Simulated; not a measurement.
# TeK2Cl6, a composed functional: a self-consistent calculation at fixed positions

Program: an electronic-structure code (development build), plane waves with its own PAW datasets. The cell matches entry 1010188 of the Crystallography Open Database, at 0.982 times its volume per atom.

## Input

Lengths are in Å, energies in eV and positions fractional. Keys for the starting density, mixing and convergence are left out.

```yaml
crystal:
  lattice:
    - [0.0, 7.125583, 0.0]
    - [7.125583, 0.0, 0.0]
    - [3.562791, 3.562791, -5.038592]
  atoms:
    - { symbol: Te, position: [0.0, 0.0, 0.0] }
    - { symbol: K, position: [0.25, 0.75, 0.5] }
    - { symbol: K, position: [0.75, 0.25, 0.5] }
    - { symbol: Cl, position: [0.25, 0.25, 0.5] }
    - { symbol: Cl, position: [0.75, 0.75, 0.5] }
    - { symbol: Cl, position: [0.251, 0.251, 0.0] }
    - { symbol: Cl, position: [0.251, 0.749, 0.0] }
    - { symbol: Cl, position: [0.749, 0.749, 0.0] }
    - { symbol: Cl, position: [0.749, 0.251, 0.0] }
kpoints:
  mp_grid: { grid: [2, 2, 2], shift: [0, 0, 0] }
magnetization:
  spin_polarized: false
scf:
  occupations: { method: fermi_dirac, width: 0.0258 }
hamiltonian:
  pseudopotentials: { kind: paw }
  xc:
    exchange: pbe
    correlation: pbe
    exx: { coeff: 0.491, omega: 0.198 }
basis:
  ecutwfc: 420
```

## Result

The hybrid ran on the mesh above. Its free energy and density were then corrected to a 3×3×4 mesh, by adding the change that a PBE run showed between the two meshes.

- Free energy: -16563.5005 eV per cell, -1840.3889 eV per atom (its zero depends on the PAW datasets)
- Valence electrons: 76
- k-points at the start of the run: 4
- Spin: not polarised

Electrons near each atom are the smooth valence density's integral over a sphere (radii in Å: Te 1.40, K 1.40, Cl 1.28). The spheres may overlap, only waves up to 11 Å⁻¹ are summed, and the values aren't ionic charges.

| Atom | Electrons |
|---|---|
| Te 1 | 13.78 |
| K 2 | 7.77 |
| K 3 | 7.77 |
| Cl 4 | 6.24 |
| Cl 5 | 6.24 |
| Cl 6 | 6.23 |
| Cl 7 | 6.23 |
| Cl 8 | 6.23 |
| Cl 9 | 6.23 |

Long-wave Fourier components of the smooth valence density, as its integral over the cell times exp(-iG·r), in electrons:

| h k l | d, Å | Re | Im |
|---|---|---|---|
| 0 1 0 | 5.818 | 13.1 | 0.00 |
| 0 1 1 | 5.818 | 13.1 | 0.00 |
| 1 0 0 | 5.818 | 13.1 | 0.00 |
| 1 0 1 | 5.818 | 13.1 | 0.00 |
| 0 0 1 | 5.039 | 9.74 | 0.00 |
| 1 1 1 | 5.038 | 9.74 | 0.00 |
| 1 -1 0 | 5.038 | 9.74 | 0.00 |
| 1 1 2 | 3.563 | 13.1 | 0.00 |
| 1 -1 1 | 3.563 | 13.1 | 0.00 |
| 1 1 0 | 3.563 | 13.1 | 0.00 |
| 1 -1 -1 | 3.563 | 13.1 | 0.00 |
| 0 2 1 | 3.563 | 13.1 | 0.00 |
| 2 0 1 | 3.563 | 13.1 | 0.00 |
| 0 1 2 | 3.038 | 9.16 | 0.00 |

This state isn't known to be the ground state.
